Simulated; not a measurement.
# KCd3TaP3, r2SCAN: a self-consistent calculation at fixed positions

Program: an electronic-structure code (development build), plane waves with its own PAW datasets. The cell is a crystal's, with a point defect. It was generated, and needn't be a real material.

## Input

Lengths are in Å, energies in eV and positions fractional. Keys for the starting density, mixing and convergence are left out.

```yaml
crystal:
  lattice:
    - [4.326643, 0.027308, -0.033094]
    - [-2.139672, 3.705563, 0.026819]
    - [-2.245092, 1.258218, 11.763964]
  atoms:
    - { symbol: K, position: [0.462904, 0.454265, 0.503021] }
    - { symbol: Cd, position: [0.122889, 0.916571, 0.264942] }
    - { symbol: Ta, position: [0.851464, 0.080043, 0.722594] }
    - { symbol: Cd, position: [0.308827, 0.71842, 0.900177] }
    - { symbol: Cd, position: [0.695738, 0.285078, 0.085552] }
    - { symbol: P, position: [0.212313, 0.766275, 0.692612] }
    - { symbol: P, position: [0.799269, 0.20124, 0.323532] }
    - { symbol: P, position: [0.978385, 0.96645, 0.996355] }
kpoints:
  mp_grid: { grid: [5, 5, 2], shift: [0.0, 0.5, 0.5] }
magnetization:
  spin_polarized: false
scf:
  occupations: { method: fermi_dirac }
  lower_state_search: "off"
hamiltonian:
  pseudopotentials: { kind: paw }
  xc: r2scan
total_charge: -1
basis:
  ecutwfc: 500
```

## Result

- Free energy: -38558.5993 eV per cell, -4819.8249 eV per atom (its zero depends on the PAW datasets)
- Energy extrapolated to zero smearing: -38558.5029 eV per cell
- Valence electrons: 98
- k-points at the start of the run: 25
- Spin: not polarised

Electrons near each atom are the smooth valence density's integral over a sphere (radii in Å: K 1.40, Cd 1.40, Ta 1.40, P 1.39). The spheres may overlap, only waves up to 11 Å⁻¹ are summed, and the values aren't ionic charges.

| Atom | Electrons |
|---|---|
| K 1 | 7.92 |
| Cd 2 | 18.84 |
| Ta 3 | 11.20 |
| Cd 4 | 18.89 |
| Cd 5 | 18.80 |
| P 6 | 4.91 |
| P 7 | 4.55 |
| P 8 | 4.54 |

Long-wave Fourier components of the smooth valence density, as its integral over the cell times exp(-iG·r), in electrons:

| h k l | d, Å | Re | Im |
|---|---|---|---|
| 0 0 1 | 11.743 | 20.8 | -5.20 |
| 0 0 2 | 5.871 | -7.51 | 1.39 |
| 0 0 3 | 3.914 | 5.12 | 6.65 |
| 1 0 0 | 3.735 | 3.38 | -4.85 |
| 1 -1 -1 | 3.705 | 5.75 | 3.50 |
| 0 1 0 | 3.696 | 11.9 | 2.64 |
| 1 0 -1 | 3.685 | -6.20 | 9.08 |
| 0 1 1 | 3.643 | -9.43 | -4.90 |
| 1 -1 0 | 3.627 | -16.4 | -6.28 |
| 1 -1 -2 | 3.446 | 7.03 | 5.41 |
| 1 0 1 | 3.445 | 0.13 | -4.72 |
| 0 1 -1 | 3.419 | 8.84 | 8.14 |
| 1 0 -2 | 3.332 | -47.3 | 5.75 |
| 0 1 2 | 3.297 | -49.2 | -6.64 |

This state isn't known to be the ground state.
